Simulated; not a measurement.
# Nb4As8Au4, PBE: a self-consistent calculation at fixed positions

Program: an electronic-structure code (development build), plane waves with its own PAW datasets. The cell is a known structure type with other elements put in, then strained and with its atoms displaced. It was generated, and needn't be a real material.

## Input

Lengths are in Å, energies in eV and positions fractional. Keys for the starting density, mixing and convergence are left out.

```yaml
crystal:
  lattice:
    - [5.753607, -0.005663, 0.005328]
    - [-0.003535, 3.565588, -0.017781]
    - [0.011839, -0.063302, 12.680244]
  atoms:
    - { symbol: Nb, position: [0.002214, 0.235467, 0.17284] }
    - { symbol: Nb, position: [0.490651, 0.755634, 0.670175] }
    - { symbol: Nb, position: [0.50218, 0.244275, 0.327653] }
    - { symbol: Nb, position: [0.985064, 0.743253, 0.825678] }
    - { symbol: As, position: [0.151197, 0.244725, 0.691669] }
    - { symbol: As, position: [0.351056, 0.732794, 0.188049] }
    - { symbol: As, position: [0.641878, 0.239861, 0.813114] }
    - { symbol: As, position: [0.847015, 0.74623, 0.308117] }
    - { symbol: Au, position: [0.013906, 0.250115, 0.41385] }
    - { symbol: Au, position: [0.473988, 0.752821, 0.910358] }
    - { symbol: Au, position: [0.520974, 0.260266, 0.092547] }
    - { symbol: Au, position: [0.984785, 0.752981, 0.592381] }
    - { symbol: As, position: [0.195051, 0.235375, 0.964496] }
    - { symbol: As, position: [0.309994, 0.732634, 0.465753] }
    - { symbol: As, position: [0.690962, 0.249227, 0.537349] }
    - { symbol: As, position: [0.807732, 0.75281, 0.040302] }
kpoints:
  mp_grid: { grid: [3, 5, 2], shift: [0.0, 0.0, 0.5] }
magnetization:
  spin_polarized: false
scf:
  occupations: { method: fermi_dirac }
  lower_state_search: "off"
hamiltonian:
  pseudopotentials: { kind: paw }
  xc: pbe
basis:
  ecutwfc: 420
```

## Result

- Free energy: -109654.3949 eV per cell, -6853.3997 eV per atom (its zero depends on the PAW datasets)
- Energy extrapolated to zero smearing: -109654.2752 eV per cell
- Valence electrons: 248
- k-points at the start of the run: 15
- Spin: not polarised

Electrons near each atom are the smooth valence density's integral over a sphere (radii in Å: Nb 1.40, As 1.40, Au 1.40). The spheres may overlap, only waves up to 11 Å⁻¹ are summed, and the values aren't ionic charges.

| Atom | Electrons |
|---|---|
| Nb 1 | 11.45 |
| Nb 2 | 11.43 |
| Nb 3 | 11.41 |
| Nb 4 | 11.40 |
| As 5 | 14.67 |
| As 6 | 14.69 |
| As 7 | 14.66 |
| As 8 | 14.60 |
| Au 9 | 18.33 |
| Au 10 | 18.38 |
| Au 11 | 18.41 |
| Au 12 | 18.37 |
| As 13 | 14.41 |
| As 14 | 14.40 |
| As 15 | 14.41 |
| As 16 | 14.40 |

Long-wave Fourier components of the smooth valence density, as its integral over the cell times exp(-iG·r), in electrons:

| h k l | d, Å | Re | Im |
|---|---|---|---|
| 0 0 1 | 12.680 | 0.10 | 0.10 |
| 0 0 2 | 6.340 | 12.8 | -2.19 |
| 1 0 0 | 5.754 | -1.17 | -0.33 |
| 1 0 1 | 5.243 | -25.9 | 0.20 |
| 1 0 -1 | 5.236 | -29.5 | -0.48 |
| 1 0 2 | 4.265 | -1.67 | -1.67 |
| 1 0 -2 | 4.257 | 1.27 | 0.05 |
| 0 0 3 | 4.227 | -2.35 | 0.06 |
| 0 1 0 | 3.565 | 0.27 | -0.01 |
| 0 1 -1 | 3.441 | 6.15 | -2.39 |
| 0 1 1 | 3.423 | -3.54 | 2.72 |
| 1 0 3 | 3.409 | 12.0 | -2.21 |
| 1 0 -3 | 3.403 | 10.6 | 0.39 |
| 0 0 4 | 3.170 | -14.6 | 0.32 |

This state isn't known to be the ground state.
